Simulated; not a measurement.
# Zn2Sc2, r2SCAN: a self-consistent calculation at fixed positions

Program: an electronic-structure code (development build), plane waves with its own PAW datasets. The cell is a known structure type with other elements put in, at an estimated volume, with no exact symmetry. It was generated, and needn't be a real material.

## Input

Lengths are in Å, energies in eV and positions fractional. Keys for the starting density, mixing and convergence are left out.

```yaml
crystal:
  lattice:
    - [6.6730241, 0.00060149, -0.01157487]
    - [0.00030024, 3.3358403, -0.00958642]
    - [-0.00578743, -0.00958642, 3.33972319]
  atoms:
    - { symbol: Zn, position: [0.251589, 0.479815, 0.509904] }
    - { symbol: Zn, position: [0.745066, 0.487003, 0.491318] }
    - { symbol: Sc, position: [0.00089, 0.969137, 0.02784] }
    - { symbol: Sc, position: [0.497385, 0.985874, 5.4e-05] }
kpoints:
  mp_grid: { grid: [3, 5, 5], shift: [0.0, 0.5, 0.5] }
magnetization:
  spin_polarized: false
scf:
  occupations: { method: fermi_dirac, width: 0.0622 }
  lower_state_search: "off"
hamiltonian:
  pseudopotentials: { kind: paw }
  xc: r2scan
basis:
  ecutwfc: 500
```

## Result

- Free energy: -10934.2082 eV per cell, -2733.5520 eV per atom (its zero depends on the PAW datasets)
- Energy extrapolated to zero smearing: -10934.1938 eV per cell
- Valence electrons: 46
- k-points at the start of the run: 38
- Spin: not polarised

Electrons near each atom are the smooth valence density's integral over a sphere (radii in Å: Zn 1.40, Sc 1.40). The spheres may overlap, only waves up to 11 Å⁻¹ are summed, and the values aren't ionic charges.

| Atom | Electrons |
|---|---|
| Zn 1 | 11.40 |
| Zn 2 | 11.38 |
| Sc 3 | 9.45 |
| Sc 4 | 9.46 |

Long-wave Fourier components of the smooth valence density, as its integral over the cell times exp(-iG·r), in electrons:

| h k l | d, Å | Re | Im |
|---|---|---|---|
| 1 0 0 | 6.673 | -0.45 | -0.21 |
| 0 0 1 | 3.340 | -4.40 | -1.14 |
| 2 0 0 | 3.337 | -4.32 | -0.23 |
| 0 1 0 | 3.336 | -4.38 | 0.06 |
| 1 0 -1 | 2.991 | -0.74 | 0.94 |
| 1 1 0 | 2.984 | -0.12 | 0.51 |
| 1 -1 0 | 2.984 | 0.61 | -0.85 |
| 1 0 1 | 2.982 | 1.23 | -1.21 |
| 0 1 -1 | 2.367 | 23.9 | 3.78 |
| 2 0 -1 | 2.365 | 24.3 | 1.33 |
| 2 1 0 | 2.359 | 24.1 | 3.30 |
| 2 -1 0 | 2.359 | 24.1 | -2.48 |
| 2 0 1 | 2.356 | 24.1 | -0.50 |
| 0 1 1 | 2.353 | 24.2 | 1.97 |

This state isn't known to be the ground state.
